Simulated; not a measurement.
# Cu4EuYb, PBE: a self-consistent calculation at fixed positions

Program: an electronic-structure code (development build), plane waves with its own PAW datasets. The cell is a crystal's, with a point defect. It was generated, and needn't be a real material.

## Input

Lengths are in Å, energies in eV and positions fractional. Keys for the starting density, mixing and convergence are left out.

```yaml
crystal:
  lattice:
    - [-2.303404, 3.674349, 3.935691]
    - [4.574915, -0.013092, -0.0063]
    - [2.282355, 3.652424, -3.927441]
  atoms:
    - { symbol: Cu, position: [0.18363, 0.130943, 0.879514] }
    - { symbol: Cu, position: [0.612916, 0.196211, 0.249201] }
    - { symbol: Cu, position: [0.758809, 0.837962, 0.114956] }
    - { symbol: Cu, position: [0.391875, 0.856982, 0.696284] }
    - { symbol: Eu, position: [0.794741, 0.527995, 0.76246] }
    - { symbol: Yb, position: [0.210841, 0.484522, 0.268874] }
kpoints:
  mp_grid: { grid: [4, 5, 4], shift: [0.5, 0.0, 0.0] }
magnetization:
  spin_polarized: true
scf:
  occupations: { method: fermi_dirac }
hamiltonian:
  pseudopotentials: { kind: paw }
  xc: pbe
basis:
  ecutwfc: 420
```

## Result

- Free energy: -49062.5780 eV per cell, -8177.0963 eV per atom (its zero depends on the PAW datasets)
- Energy extrapolated to zero smearing: -49062.4630 eV per cell
- Valence electrons: 117
- k-points at the start of the run: 40
- Spin: collinear
- Total spin moment of the cell: about 7.0 μB

Electrons near each atom are the smooth valence density's integral over a sphere (radii in Å: Cu 1.40, Eu 1.40, Yb 1.40). The spheres may overlap, only waves up to 11 Å⁻¹ are summed, and the values aren't ionic charges. The spin moments are the program's own, from other spheres that don't overlap.

| Atom | Electrons | Spin moment, μB |
|---|---|---|
| Cu 1 | 18.31 | 0.00 |
| Cu 2 | 18.40 | 0.00 |
| Cu 3 | 18.41 | 0.00 |
| Cu 4 | 18.27 | 0.00 |
| Eu 5 | 14.80 | 6.63 |
| Yb 6 | 21.94 | -0.01 |

Long-wave Fourier components of the smooth valence density, as its integral over the cell times exp(-iG·r), in electrons:

| h k l | d, Å | Re | Im |
|---|---|---|---|
| 1 0 0 | 5.364 | -9.80 | -5.05 |
| 0 0 1 | 5.352 | 18.6 | -7.45 |
| 1 -1 -1 | 3.958 | -0.37 | -4.12 |
| 0 1 0 | 3.949 | 4.55 | -0.44 |
| 1 0 -1 | 3.928 | -2.25 | 4.80 |
| 1 -1 0 | 3.890 | -4.30 | 4.69 |
| 0 1 1 | 3.870 | -1.46 | 10.8 |
| 1 0 1 | 3.663 | 20.7 | 10.6 |
| 2 -1 -1 | 2.769 | -27.5 | -0.55 |
| 0 1 -1 | 2.759 | 22.4 | -13.8 |
| 1 -1 -2 | 2.759 | 17.5 | -9.97 |
| 1 1 0 | 2.756 | -20.9 | 0.81 |
| 2 -1 0 | 2.697 | 43.6 | 4.88 |
| 1 -1 1 | 2.691 | 44.6 | -0.30 |

This state isn't known to be the ground state.
